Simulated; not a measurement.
# Cr2Se2, PBE +U: a self-consistent calculation at fixed positions

Program: an electronic-structure code (development build), plane waves with its own PAW datasets. The cell is a known structure type with other elements put in, at an estimated volume. It was generated, and needn't be a real material.

## Input

Lengths are in Å, energies in eV and positions fractional. Keys for the starting density, mixing and convergence are left out.

```yaml
crystal:
  lattice:
    - [5.43556009, 2.71778005, 2.71778005]
    - [2.71778005, 5.43556009, 2.71778005]
    - [2.71778005, 2.71778005, 5.43556009]
  atoms:
    - { symbol: Cr, position: [0.0, 0.0, 0.0], spin: 4.0 }
    - { symbol: Cr, position: [0.5, 0.5, 0.5], spin: 4.0 }
    - { symbol: Se, position: [0.25, 0.25, 0.25] }
    - { symbol: Se, position: [0.75, 0.75, 0.75] }
kpoints:
  mp_grid: { grid: [6, 6, 6], shift: [0.5, 0.5, 0.5] }
magnetization:
  spin_polarized: true
scf:
  occupations: { method: fermi_dirac }
hamiltonian:
  pseudopotentials: { kind: paw }
  xc: pbe
  hubbard:
    projectors: all-electron-ortho-atomic
    sites: [{ species: Cr, l: d, u_eff: 6.92 }]
basis:
  ecutwfc: 420
```

## Result

- Free energy: -17690.1826 eV per cell, -4422.5457 eV per atom (its zero depends on the PAW datasets)
- Energy extrapolated to zero smearing: -17690.1649 eV per cell
- Valence electrons: 60
- k-points at the start of the run: 28
- Spin: collinear
- Total spin moment of the cell: about 8.0 μB

Electrons near each atom are the smooth valence density's integral over a sphere (radii in Å: Cr 1.40, Se 1.40). The spheres may overlap, only waves up to 11 Å⁻¹ are summed, and the values aren't ionic charges. The spin moments are the program's own, from other spheres that don't overlap.

| Atom | Electrons | Spin moment, μB |
|---|---|---|
| Cr 1 | 13.03 | 4.01 |
| Cr 2 | 13.03 | 4.01 |
| Se 3 | 15.08 | -0.40 |
| Se 4 | 15.08 | -0.40 |

Long-wave Fourier components of the smooth valence density, as the integral over the cell of the density times exp(-iG·r), in electrons:

| h k l | d, Å | Re | Im |
|---|---|---|---|
| 2 2 2 | 3.138 | -3.05 | 0.00 |
| 0 1 1 | 3.138 | -3.05 | 0.00 |
| 1 0 1 | 3.138 | -3.05 | 0.00 |
| 1 1 0 | 3.138 | -3.05 | 0.00 |
| 1 1 2 | 2.718 | 38.0 | 0.00 |
| 1 2 1 | 2.718 | 38.0 | 0.00 |
| 2 1 1 | 2.718 | 38.0 | 0.00 |
| 2 3 3 | 1.922 | 27.8 | 0.00 |
| 3 2 3 | 1.922 | 27.8 | 0.00 |
| 3 3 2 | 1.922 | 27.8 | 0.00 |
| 1 -1 0 | 1.922 | 27.8 | 0.00 |
| 1 0 -1 | 1.922 | 27.8 | 0.00 |
| 0 1 -1 | 1.922 | 27.8 | 0.00 |
| 3 3 4 | 1.639 | -1.93 | 0.00 |

This state isn't known to be the ground state.
